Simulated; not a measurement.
# Sr2Cu2O6, r2SCAN: a self-consistent calculation at fixed positions

Program: an electronic-structure code (development build), plane waves with its own PAW datasets. The cell is a known structure type with other elements put in, at an estimated volume. It was generated, and needn't be a real material.

## Input

Lengths are in Å, energies in eV and positions fractional. Keys for the starting density, mixing and convergence are left out.

```yaml
crystal:
  lattice:
    - [3.91674411, 0.0, 0.0]
    - [0.0, 7.83348821, 0.0]
    - [0.0, 0.0, 3.91674411]
  atoms:
    - { symbol: Sr, position: [0.5, 0.25, 0.5] }
    - { symbol: Sr, position: [0.5, 0.75, 0.5] }
    - { symbol: Cu, position: [0.0, 0.0, 0.0] }
    - { symbol: Cu, position: [0.0, 0.5, 0.0] }
    - { symbol: O, position: [0.5, 0.0, 0.0] }
    - { symbol: O, position: [0.5, 0.5, 0.0] }
    - { symbol: O, position: [0.0, 0.25, 0.0] }
    - { symbol: O, position: [0.0, 0.75, 0.0] }
    - { symbol: O, position: [0.0, 0.0, 0.5] }
    - { symbol: O, position: [0.0, 0.5, 0.5] }
kpoints:
  mp_grid: { grid: [5, 3, 5], shift: [0.5, 0.0, 0.5] }
magnetization:
  spin_polarized: true
scf:
  occupations: { method: fermi_dirac, width: 0.0477 }
hamiltonian:
  pseudopotentials: { kind: paw }
  xc: r2scan
basis:
  ecutwfc: 500
```

## Result

- Free energy: -23783.6378 eV per cell, -2378.3638 eV per atom (its zero depends on the PAW datasets)
- Energy extrapolated to zero smearing: -23783.6127 eV per cell
- Valence electrons: 94
- k-points at the start of the run: 12
- Spin: collinear
- Total spin moment of the cell: about 1.2 μB

Electrons near each atom are the smooth valence density's integral over a sphere (radii in Å: Sr 1.40, Cu 1.40, O 0.95). The spheres may overlap, only waves up to 11 Å⁻¹ are summed, and the values aren't ionic charges. The spin moments are the program's own, from other spheres that don't overlap.

| Atom | Electrons | Spin moment, μB |
|---|---|---|
| Sr 1 | 8.01 | -0.01 |
| Sr 2 | 8.01 | -0.01 |
| Cu 3 | 19.37 | -0.02 |
| Cu 4 | 19.37 | -0.02 |
| O 5 | 5.59 | 0.20 |
| O 6 | 5.59 | 0.20 |
| O 7 | 5.59 | 0.18 |
| O 8 | 5.59 | 0.18 |
| O 9 | 5.59 | 0.20 |
| O 10 | 5.59 | 0.20 |

Long-wave Fourier components of the smooth valence density, as its integral over the cell times exp(-iG·r), in electrons:

| h k l | d, Å | Re | Im |
|---|---|---|---|
| 0 0 1 | 3.917 | 29.7 | 0.00 |
| 1 0 0 | 3.917 | 29.7 | 0.00 |
| 0 2 0 | 3.917 | 29.7 | 0.00 |
| 1 0 1 | 2.770 | 27.4 | 0.00 |
| 1 0 -1 | 2.770 | 27.4 | 0.00 |
| 0 2 1 | 2.770 | 27.5 | 0.00 |
| 0 2 -1 | 2.770 | 27.5 | 0.00 |
| 1 2 0 | 2.770 | 27.5 | 0.00 |
| 1 -2 0 | 2.770 | 27.5 | 0.00 |
| 1 2 1 | 2.261 | -2.34 | 0.00 |
| 1 2 -1 | 2.261 | -2.34 | 0.00 |
| 1 -2 1 | 2.261 | -2.34 | 0.00 |
| 1 -2 -1 | 2.261 | -2.34 | 0.00 |
| 0 0 2 | 1.958 | 44.0 | 0.00 |

This state isn't known to be the ground state.
